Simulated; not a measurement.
# Hg3Sr3O6, PBEsol: a self-consistent calculation at fixed positions

Program: an electronic-structure code (development build), plane waves with its own PAW datasets. The cell matches entry 2002576 of the Crystallography Open Database, at 1.045 times its volume per atom.

## Input

Lengths are in Å, energies in eV and positions fractional. Keys for the starting density, mixing and convergence are left out.

```yaml
crystal:
  lattice:
    - [3.890062, 0.0, 0.0]
    - [-1.945031, 3.368898, 0.0]
    - [0.0, 0.0, 19.272697]
  atoms:
    - { symbol: Hg, position: [0.375, 0.0, 0.6667] }
    - { symbol: Hg, position: [0.0, 0.375, 0.33337] }
    - { symbol: Hg, position: [0.625, 0.625, 3.0e-05] }
    - { symbol: Sr, position: [0.371, 0.0, 0.1667] }
    - { symbol: Sr, position: [0.0, 0.371, 0.83337] }
    - { symbol: Sr, position: [0.629, 0.629, 0.50003] }
    - { symbol: O, position: [0.631, 0.628, 0.103] }
    - { symbol: O, position: [0.372, 0.003, 0.76967] }
    - { symbol: O, position: [0.997, 0.369, 0.43633] }
    - { symbol: O, position: [0.628, 0.631, 0.897] }
    - { symbol: O, position: [0.003, 0.372, 0.23033] }
    - { symbol: O, position: [0.369, 0.997, 0.56367] }
kpoints:
  mp_grid: { grid: [5, 5, 1], shift: [0.0, 0.0, 0.0] }
magnetization:
  spin_polarized: false
scf:
  occupations: { method: gaussian, width: 0.0568 }
  lower_state_search: "off"
hamiltonian:
  pseudopotentials: { kind: paw }
  xc: pbesol
basis:
  ecutwfc: 420
```

## Result

- Free energy: -54850.9141 eV per cell, -4570.9095 eV per atom (its zero depends on the PAW datasets)
- Energy extrapolated to zero smearing: -54850.9141 eV per cell
- Valence electrons: 126
- k-points at the start of the run: 5
- Spin: not polarised

Electrons near each atom are the smooth valence density's integral over a sphere (radii in Å: Hg 1.40, Sr 1.40, O 0.95). The spheres may overlap, only waves up to 11 Å⁻¹ are summed, and the values aren't ionic charges.

| Atom | Electrons |
|---|---|
| Hg 1 | 18.79 |
| Hg 2 | 18.79 |
| Hg 3 | 18.79 |
| Sr 4 | 8.10 |
| Sr 5 | 8.10 |
| Sr 6 | 8.10 |
| O 7 | 5.61 |
| O 8 | 5.61 |
| O 9 | 5.61 |
| O 10 | 5.61 |
| O 11 | 5.61 |
| O 12 | 5.61 |

Long-wave Fourier components of the smooth valence density, as the integral over the cell of the density times exp(-iG·r), in electrons:

| h k l | d, Å | Re | Im |
|---|---|---|---|
| 0 0 3 | 6.424 | 16.3 | -0.02 |
| 0 1 0 | 3.369 | -11.2 | 0.00 |
| 1 0 0 | 3.369 | -11.2 | 0.00 |
| 1 -1 0 | 3.369 | -11.2 | 0.00 |
| 0 1 1 | 3.319 | -23.2 | 40.3 |
| 0 1 -1 | 3.319 | -3.83 | -6.63 |
| 1 0 1 | 3.319 | -3.83 | -6.63 |
| 1 0 -1 | 3.319 | -23.2 | 40.3 |
| 1 -1 1 | 3.319 | 46.5 | -0.01 |
| 1 -1 -1 | 3.319 | 7.66 | 0.00 |
| 0 0 6 | 3.212 | 33.6 | -0.07 |
| 0 1 2 | 3.180 | -4.66 | -8.06 |
| 0 1 -2 | 3.180 | -30.2 | 52.3 |
| 1 0 2 | 3.180 | -30.2 | 52.3 |

This state isn't known to be the ground state.
